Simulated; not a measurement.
# NiSnF6, r2SCAN: a self-consistent calculation at fixed positions

Program: an electronic-structure code (development build), plane waves with its own PAW datasets. The cell is a slab in vacuum. It was generated, and needn't be a real material.

## Input

Lengths are in Å, energies in eV and positions fractional. Keys for the starting density, mixing and convergence are left out.

```yaml
crystal:
  lattice:
    - [5.248257, 0.0, 0.0]
    - [2.403147, -4.33683, 0.0]
    - [0.0, 0.0, 11.391365]
  atoms:
    - { symbol: Ni, position: [0.483186, 0.419028, 0.074136] }
    - { symbol: Sn, position: [0.794305, 0.691793, 0.24748] }
    - { symbol: F, position: [0.258289, 0.910283, 0.045074] }
    - { symbol: F, position: [0.052295, 0.945624, 0.280857] }
    - { symbol: F, position: [0.063192, 0.369983, 0.17444] }
    - { symbol: F, position: [0.645582, 0.903827, 0.065164] }
    - { symbol: F, position: [0.586722, 0.485845, 0.248905] }
    - { symbol: F, position: [0.468757, 0.105566, 0.349566] }
kpoints:
  mp_grid: { grid: [4, 4, 1], shift: [0.5, 0.5, 0.0] }
magnetization:
  spin_polarized: true
scf:
  occupations: { method: fermi_dirac }
hamiltonian:
  pseudopotentials: { kind: paw }
  xc: r2scan
basis:
  ecutwfc: 500
```

## Result

- Free energy: -16736.1074 eV per cell, -2092.0134 eV per atom (its zero depends on the PAW datasets)
- Energy extrapolated to zero smearing: -16736.0699 eV per cell
- Valence electrons: 74
- k-points at the start of the run: 8
- Spin: collinear
- Total spin moment of the cell: about 2.0 μB

Electrons near each atom are the smooth valence density's integral over a sphere (radii in Å: Ni 1.38, Sn 1.40, F 0.96). The spheres may overlap, only waves up to 11 Å⁻¹ are summed, and the values aren't ionic charges. The spin moments are the program's own, from other spheres that don't overlap.

| Atom | Electrons | Spin moment, μB |
|---|---|---|
| Ni 1 | 16.55 | 1.62 |
| Sn 2 | 12.83 | 0.00 |
| F 3 | 6.61 | 0.17 |
| F 4 | 6.60 | 0.00 |
| F 5 | 6.84 | 0.01 |
| F 6 | 6.65 | 0.06 |
| F 7 | 6.80 | 0.03 |
| F 8 | 6.60 | 0.00 |

Long-wave Fourier components of the smooth valence density, as the integral over the cell of the density times exp(-iG·r), in electrons:

| h k l | d, Å | Re | Im |
|---|---|---|---|
| 0 0 1 | 11.391 | 26.5 | -51.1 |
| 0 0 2 | 5.696 | -10.2 | -18.4 |
| 1 0 0 | 4.591 | -16.4 | 4.32 |
| 1 1 0 | 4.388 | 0.19 | 1.88 |
| 0 1 0 | 4.337 | -5.48 | 2.20 |
| 1 0 1 | 4.258 | -4.81 | 2.30 |
| 1 0 -1 | 4.258 | -19.0 | -7.73 |
| 1 1 1 | 4.095 | 7.40 | 4.72 |
| 1 1 -1 | 4.095 | 7.97 | -2.20 |
| 0 1 1 | 4.053 | -5.37 | 5.92 |
| 0 1 -1 | 4.053 | -10.4 | -5.79 |
| 0 0 3 | 3.797 | 11.1 | -5.11 |
| 1 0 2 | 3.574 | -15.8 | -4.72 |
| 1 0 -2 | 3.574 | -14.5 | -17.3 |

This state isn't known to be the ground state.
